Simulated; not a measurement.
# Hg2La2Cs2Se6, r2SCAN: a self-consistent calculation at fixed positions

Program: an electronic-structure code (development build), plane waves with its own PAW datasets. The cell is a slab in vacuum. It was generated, and needn't be a real material.

## Input

Lengths are in Å, energies in eV and positions fractional. Keys for the starting density, mixing and convergence are left out.

```yaml
crystal:
  lattice:
    - [11.673264, 0.0, 0.0]
    - [0.27897, -8.385868, 0.0]
    - [0.0, 0.0, 20.42201641]
  atoms:
    - { symbol: Hg, position: [0.735318, 0.163062, 0.50973633] }
    - { symbol: Hg, position: [0.217466, 0.020501, 0.5419148] }
    - { symbol: La, position: [0.990866, 0.026502, 0.43041456] }
    - { symbol: La, position: [0.503259, 0.013193, 0.43202533] }
    - { symbol: Cs, position: [0.734069, 0.629764, 0.58378253] }
    - { symbol: Cs, position: [0.240076, 0.535102, 0.48869129] }
    - { symbol: Se, position: [0.946205, 0.336008, 0.50782281] }
    - { symbol: Se, position: [0.419714, 0.851213, 0.56085222] }
    - { symbol: Se, position: [0.041586, 0.851607, 0.55539052] }
    - { symbol: Se, position: [0.535506, 0.317774, 0.50298398] }
    - { symbol: Se, position: [0.742006, 0.903209, 0.45454208] }
    - { symbol: Se, position: [0.25437, 0.148065, 0.41621747] }
kpoints:
  mp_grid: { grid: [2, 2, 1], shift: [0.5, 0.0, 0.0] }
magnetization:
  spin_polarized: false
scf:
  occupations: { method: fermi_dirac }
  lower_state_search: "off"
hamiltonian:
  pseudopotentials: { kind: paw }
  xc: r2scan
efield:
  axis: 3
  dipole_correction: true
  amplitude: 0.247
basis:
  ecutwfc: 500
```

## Result

- Free energy: -84436.7221 eV per cell, -7036.3935 eV per atom (its zero depends on the PAW datasets)
- Energy extrapolated to zero smearing: -84436.7214 eV per cell
- Valence electrons: 176
- k-points at the start of the run: 2
- Spin: not polarised

Electrons near each atom are the smooth valence density's integral over a sphere (radii in Å: Hg 1.40, La 1.40, Cs 1.40, Se 1.40). The spheres may overlap, only waves up to 11 Å⁻¹ are summed, and the values aren't ionic charges.

| Atom | Electrons |
|---|---|
| Hg 1 | 18.60 |
| Hg 2 | 18.52 |
| La 3 | 8.08 |
| La 4 | 8.11 |
| Cs 5 | 6.67 |
| Cs 6 | 6.68 |
| Se 7 | 14.86 |
| Se 8 | 14.89 |
| Se 9 | 14.96 |
| Se 10 | 14.95 |
| Se 11 | 15.13 |
| Se 12 | 14.96 |

Long-wave Fourier components of the smooth valence density, as its integral over the cell times exp(-iG·r), in electrons:

| h k l | d, Å | Re | Im |
|---|---|---|---|
| 0 0 1 | 20.422 | -165 | 1.19 |
| 1 0 0 | 11.667 | 1.47 | -2.10 |
| 0 0 2 | 10.211 | 135 | -3.76 |
| 1 0 1 | 10.130 | -1.57 | 1.51 |
| 1 0 -1 | 10.130 | -1.55 | -1.08 |
| 0 1 0 | 8.386 | 59.5 | -19.8 |
| 0 1 1 | 7.757 | -67.9 | 14.3 |
| 0 1 -1 | 7.757 | -40.9 | 26.2 |
| 1 0 2 | 7.684 | -0.30 | 2.22 |
| 1 0 -2 | 7.684 | 3.82 | 7.56 |
| 1 1 0 | 6.919 | 6.73 | -10.9 |
| 0 0 3 | 6.807 | -94.9 | 8.22 |
| 1 -1 0 | 6.705 | -3.95 | -14.7 |
| 1 1 1 | 6.553 | 0.06 | 19.2 |

This state isn't known to be the ground state.
